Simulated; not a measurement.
# Si2Hf2Ga, a composed functional: a self-consistent calculation at fixed positions

Program: an electronic-structure code (development build), plane waves with its own PAW datasets. The cell is a known structure type with other elements put in, at an estimated volume, with no exact symmetry. It was generated, and needn't be a real material.

## Input

Lengths are in Å, energies in eV and positions fractional. Keys for the starting density, mixing and convergence are left out.

```yaml
crystal:
  lattice:
    - [-0.00269249, 0.03970946, 4.02778734]
    - [4.22594488, -2.87815585, 1.98272172]
    - [4.14814384, 2.75811136, -1.98844762]
  atoms:
    - { symbol: Si, position: [0.857808, 0.665203, 0.323907] }
    - { symbol: Si, position: [0.244134, 0.264823, 0.687461] }
    - { symbol: Hf, position: [0.482496, 0.736124, 0.722172] }
    - { symbol: Hf, position: [0.52805, 0.267929, 0.316861] }
    - { symbol: Ga, position: [0.006377, 0.030731, 0.979387] }
kpoints:
  mp_grid: { grid: [5, 4, 4], shift: [0.0, 0.0, 0.0] }
magnetization:
  spin_polarized: false
scf:
  occupations: { method: tetrahedron }
  lower_state_search: "off"
hamiltonian:
  pseudopotentials: { kind: paw }
  xc: { exchange: r2scan, correlation: pbesol }
basis:
  ecutwfc: 500
```

## Result

- Free energy: -36569.2732 eV per cell, -7313.8546 eV per atom (its zero depends on the PAW datasets)
- Valence electrons: 73
- k-points at the start of the run: 42
- Spin: not polarised

Electrons near each atom are the smooth valence density's integral over a sphere (radii in Å: Si 1.40, Hf 1.40, Ga 1.40). The spheres may overlap, only waves up to 11 Å⁻¹ are summed, and the values aren't ionic charges.

| Atom | Electrons |
|---|---|
| Si 1 | 3.60 |
| Si 2 | 3.83 |
| Hf 3 | 23.81 |
| Hf 4 | 23.86 |
| Ga 5 | 12.12 |

Long-wave Fourier components of the smooth valence density, as its integral over the cell times exp(-iG·r), in electrons:

| h k l | d, Å | Re | Im |
|---|---|---|---|
| 0 1 0 | 4.760 | 5.04 | -2.38 |
| 0 0 1 | 4.636 | -3.68 | 3.02 |
| 0 1 1 | 4.186 | -23.1 | 5.33 |
| 1 0 -1 | 3.630 | 12.5 | -0.17 |
| 1 1 0 | 3.628 | 15.6 | -2.41 |
| 1 0 0 | 3.315 | -25.9 | 0.45 |
| 1 1 -1 | 3.254 | -26.3 | -6.28 |
| 0 1 -1 | 2.837 | 39.5 | 0.41 |
| 1 -1 -1 | 2.621 | 38.9 | 3.20 |
| 1 2 0 | 2.588 | 37.2 | -5.14 |
| 1 1 1 | 2.577 | 35.0 | -5.45 |
| 1 0 -2 | 2.550 | 35.4 | 3.28 |
| 0 2 1 | 2.533 | 22.1 | -4.34 |
| 0 1 2 | 2.476 | 26.0 | -4.46 |

This state isn't known to be the ground state.
